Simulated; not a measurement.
# Hg4I4S4, r2SCAN: a self-consistent calculation at fixed positions

Program: an electronic-structure code (development build), plane waves with its own PAW datasets. The cell is a known structure type with other elements put in, at an estimated volume. It was generated, and needn't be a real material.

## Input

Lengths are in Å, energies in eV and positions fractional. Keys for the starting density, mixing and convergence are left out.

```yaml
crystal:
  lattice:
    - [8.478567, 0.0, 0.0]
    - [0.0, 4.11464, 0.0]
    - [0.0, 0.0, 10.30878]
  atoms:
    - { symbol: Hg, position: [0.87147, 0.25, 0.37255] }
    - { symbol: Hg, position: [0.62853, 0.75, 0.87255] }
    - { symbol: Hg, position: [0.37147, 0.25, 0.12745] }
    - { symbol: Hg, position: [0.12853, 0.75, 0.62745] }
    - { symbol: I, position: [0.01489, 0.75, 0.17185] }
    - { symbol: I, position: [0.48511, 0.25, 0.67185] }
    - { symbol: I, position: [0.51489, 0.75, 0.32815] }
    - { symbol: I, position: [0.98511, 0.25, 0.82815] }
    - { symbol: S, position: [0.1694, 0.25, 0.4485] }
    - { symbol: S, position: [0.3306, 0.75, 0.9485] }
    - { symbol: S, position: [0.6694, 0.25, 0.0515] }
    - { symbol: S, position: [0.8306, 0.75, 0.5515] }
kpoints:
  mp_grid: { grid: [2, 5, 2], shift: [0.0, 0.5, 0.0] }
magnetization:
  spin_polarized: false
scf:
  occupations: { method: fermi_dirac, width: 0.0648 }
  lower_state_search: "off"
hamiltonian:
  pseudopotentials: { kind: paw }
  xc: r2scan
basis:
  ecutwfc: 500
```

## Result

- Free energy: -89042.6621 eV per cell, -7420.2218 eV per atom (its zero depends on the PAW datasets)
- Energy extrapolated to zero smearing: -89042.5461 eV per cell
- Valence electrons: 172
- k-points at the start of the run: 12
- Spin: not polarised

Electrons near each atom are the smooth valence density's integral over a sphere (radii in Å: Hg 1.40, I 1.40, S 1.32). The spheres may overlap, only waves up to 11 Å⁻¹ are summed, and the values aren't ionic charges.

| Atom | Electrons |
|---|---|
| Hg 1 | 18.38 |
| Hg 2 | 18.38 |
| Hg 3 | 18.38 |
| Hg 4 | 18.38 |
| I 5 | 14.97 |
| I 6 | 14.97 |
| I 7 | 14.97 |
| I 8 | 14.97 |
| S 9 | 5.02 |
| S 10 | 5.02 |
| S 11 | 5.02 |
| S 12 | 5.02 |

Long-wave Fourier components of the smooth valence density, as its integral over the cell times exp(-iG·r), in electrons:

| h k l | d, Å | Re | Im |
|---|---|---|---|
| 1 0 1 | 6.548 | -15.5 | 0.00 |
| 1 0 -1 | 6.548 | -15.5 | 0.00 |
| 0 0 2 | 5.154 | -18.4 | 0.00 |
| 1 0 2 | 4.404 | -40.7 | 0.00 |
| 1 0 -2 | 4.404 | 40.7 | 0.00 |
| 2 0 0 | 4.239 | 39.1 | 0.00 |
| 2 0 1 | 3.921 | 30.7 | 0.00 |
| 2 0 -1 | 3.921 | -30.7 | 0.00 |
| 0 1 1 | 3.821 | -4.10 | 0.00 |
| 0 1 -1 | 3.821 | 4.10 | 0.00 |
| 1 1 1 | 3.484 | -15.4 | 0.00 |
| 1 1 -1 | 3.484 | -15.4 | 0.00 |
| 1 -1 1 | 3.484 | 15.4 | 0.00 |
| 1 -1 -1 | 3.484 | 15.4 | 0.00 |

This state isn't known to be the ground state.
